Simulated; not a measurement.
# In, a composed functional: a self-consistent calculation at fixed positions

Program: an electronic-structure code (development build), plane waves with its own PAW datasets. The cell matches entry 9012377 of the Crystallography Open Database, at 0.989 times its volume per atom.

## Input

Lengths are in Å, energies in eV and positions fractional. Keys for the starting density, mixing and convergence are left out.

```yaml
crystal:
  lattice:
    - [-2.2866305, 2.2866305, 2.45868945]
    - [2.2866305, -2.2866305, 2.45868945]
    - [2.2866305, 2.2866305, -2.45868945]
  atoms:
    - { symbol: In, position: [0.0, 0.0, 0.0] }
kpoints:
  mp_grid: { grid: [5, 5, 6], shift: [0.5, 0.5, 0.0] }
magnetization:
  spin_polarized: false
scf:
  occupations: { method: methfessel_paxton, width: 0.0414 }
  lower_state_search: "off"
hamiltonian:
  pseudopotentials: { kind: paw }
  xc: { exchange: r2scan, correlation: pbesol }
basis:
  ecutwfc: 500
```

## Result

- Free energy: -5619.8183 eV per cell, -5619.8183 eV per atom (its zero depends on the PAW datasets)
- Energy extrapolated to zero smearing: -5619.8183 eV per cell
- Valence electrons: 13
- k-points at the start of the run: 48
- Spin: not polarised

Electrons near each atom are the smooth valence density's integral over a sphere (radii in Å: In 1.40). The spheres may overlap, only waves up to 11 Å⁻¹ are summed, and the values aren't ionic charges.

| Atom | Electrons |
|---|---|
| In 1 | 11.17 |

Long-wave Fourier components of the smooth valence density, as its integral over the cell times exp(-iG·r), in electrons:

| h k l | d, Å | Re | Im |
|---|---|---|---|
| 0 1 0 | 3.349 | 8.22 | 0.00 |
| 0 1 -1 | 3.349 | 8.17 | 0.00 |
| 1 0 0 | 3.349 | 8.22 | 0.00 |
| 1 0 -1 | 3.349 | 8.17 | 0.00 |
| 0 0 1 | 3.234 | 7.97 | 0.00 |
| 1 -1 0 | 3.234 | 7.97 | 0.00 |
| 1 1 -1 | 2.459 | 6.23 | 0.00 |
| 1 -1 1 | 2.287 | 5.73 | 0.00 |
| 1 -1 -1 | 2.287 | 5.73 | 0.00 |
| 0 2 -1 | 1.957 | 4.67 | 0.00 |
| 1 1 0 | 1.957 | 4.68 | 0.00 |
| 1 1 -2 | 1.957 | 4.66 | 0.00 |
| 2 0 -1 | 1.957 | 4.67 | 0.00 |
| 0 1 1 | 1.888 | 4.42 | 0.00 |

This state isn't known to be the ground state.
